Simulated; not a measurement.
# Ge15Ni8Tb8, PBE: a self-consistent calculation at fixed positions

Program: an electronic-structure code (development build), plane waves with its own PAW datasets. The cell is a crystal's, with a point defect. It was generated, and needn't be a real material.

## Input

Lengths are in Å, energies in eV and positions fractional. Keys for the starting density, mixing and convergence are left out.

```yaml
crystal:
  lattice:
    - [8.198225, 0.197171, 0.158425]
    - [1.853259, -8.332333, -0.058543]
    - [-0.155462, -0.096742, -8.367672]
  atoms:
    - { symbol: Ge, position: [0.249698, 0.100356, 0.423098] }
    - { symbol: Ge, position: [0.221278, 0.093536, 0.88489] }
    - { symbol: Ge, position: [0.727734, 0.113077, 0.407534] }
    - { symbol: Ge, position: [0.7049, 0.105145, 0.894009] }
    - { symbol: Ge, position: [0.30733, 0.868329, 0.130867] }
    - { symbol: Ge, position: [0.309551, 0.87539, 0.627812] }
    - { symbol: Ge, position: [0.755061, 0.889492, 0.145067] }
    - { symbol: Ge, position: [0.804358, 0.891181, 0.621731] }
    - { symbol: Ge, position: [0.377188, 0.533078, 0.397501] }
    - { symbol: Ge, position: [0.414809, 0.516601, 0.874513] }
    - { symbol: Ge, position: [0.871938, 0.494156, 0.831933] }
    - { symbol: Ge, position: [0.117804, 0.515476, 0.12514] }
    - { symbol: Ge, position: [0.116046, 0.505526, 0.588176] }
    - { symbol: Ge, position: [0.628411, 0.47382, 0.12458] }
    - { symbol: Ge, position: [0.645011, 0.483858, 0.640551] }
    - { symbol: Ni, position: [0.167702, 0.334051, 0.401894] }
    - { symbol: Ni, position: [0.176246, 0.394693, 0.878013] }
    - { symbol: Ni, position: [0.643627, 0.36001, 0.40622] }
    - { symbol: Ni, position: [0.654265, 0.396768, 0.906735] }
    - { symbol: Ni, position: [0.347022, 0.620388, 0.153858] }
    - { symbol: Ni, position: [0.313466, 0.596806, 0.597695] }
    - { symbol: Ni, position: [0.849032, 0.616297, 0.153114] }
    - { symbol: Ni, position: [0.828763, 0.611334, 0.633256] }
    - { symbol: Tb, position: [0.011522, 0.784526, 0.369142] }
    - { symbol: Tb, position: [0.083566, 0.776701, 0.857887] }
    - { symbol: Tb, position: [0.5034, 0.787749, 0.396286] }
    - { symbol: Tb, position: [0.535887, 0.778472, 0.853696] }
    - { symbol: Tb, position: [0.426425, 0.212304, 0.120743] }
    - { symbol: Tb, position: [0.456876, 0.185899, 0.636135] }
    - { symbol: Tb, position: [0.953408, 0.211336, 0.14063] }
    - { symbol: Tb, position: [0.924312, 0.194707, 0.627111] }
kpoints:
  mp_grid: { grid: [3, 2, 2], shift: [0.0, 0.0, 0.5] }
magnetization:
  spin_polarized: false
scf:
  occupations: { method: fermi_dirac }
  lower_state_search: "off"
hamiltonian:
  pseudopotentials: { kind: paw }
  xc: pbe
basis:
  ecutwfc: 420
```

## Result

- Free energy: -190658.2061 eV per cell, -6150.2647 eV per atom (its zero depends on the PAW datasets)
- Energy extrapolated to zero smearing: -190654.9099 eV per cell
- Valence electrons: 506
- k-points at the start of the run: 6
- Spin: not polarised

Electrons near each atom are the smooth valence density's integral over a sphere (radii in Å: Ge 1.40, Ni 1.38, Tb 1.40). The spheres may overlap, only waves up to 11 Å⁻¹ are summed, and the values aren't ionic charges.

| Atom | Electrons |
|---|---|
| Ge 1 | 13.55 |
| Ge 2 | 12.96 |
| Ge 3 | 13.35 |
| Ge 4 | 12.92 |
| Ge 5 | 13.24 |
| Ge 6 | 13.26 |
| Ge 7 | 12.93 |
| Ge 8 | 13.08 |
| Ge 9 | 14.32 |
| Ge 10 | 13.62 |
| Ge 11 | 13.85 |
| Ge 12 | 13.31 |
| Ge 13 | 13.87 |
| Ge 14 | 13.69 |
| Ge 15 | 13.74 |
| Ni 16 | 18.20 |
| Ni 17 | 17.79 |
| Ni 18 | 18.06 |
| Ni 19 | 18.84 |
| Ni 20 | 18.41 |
| Ni 21 | 19.06 |
| Ni 22 | 17.75 |
| Ni 23 | 18.66 |
| Tb 24 | 16.93 |
| Tb 25 | 16.91 |
| Tb 26 | 17.14 |
| Tb 27 | 17.02 |
| Tb 28 | 16.86 |
| Tb 29 | 16.95 |
| Tb 30 | 16.82 |
| Tb 31 | 16.99 |

Long-wave Fourier components of the smooth valence density, as the integral over the cell of the density times exp(-iG·r), in electrons:

| h k l | d, Å | Re | Im |
|---|---|---|---|
| 0 1 0 | 8.373 | -75.8 | 3.02 |
| 0 0 1 | 8.362 | -11.6 | 14.1 |
| 1 0 0 | 8.040 | -21.7 | -12.3 |
| 1 1 0 | 6.460 | 16.4 | 5.34 |
| 0 1 1 | 5.982 | -9.55 | -8.97 |
| 1 0 -1 | 5.920 | 8.34 | 3.25 |
| 0 1 -1 | 5.853 | -12.2 | 8.62 |
| 1 0 1 | 5.679 | -10.2 | 8.07 |
| 1 -1 0 | 5.308 | -6.16 | 5.15 |
| 1 1 -1 | 5.153 | -12.1 | -6.06 |
| 1 1 1 | 5.071 | 8.27 | -13.5 |
| 1 -1 -1 | 4.567 | -15.4 | -4.16 |
| 1 -1 1 | 4.399 | 10.2 | -20.0 |
| 0 2 0 | 4.186 | 1.58 | -14.2 |

This state isn't known to be the ground state. Spin polarisation was switched off, and a magnetic state may lie much lower.
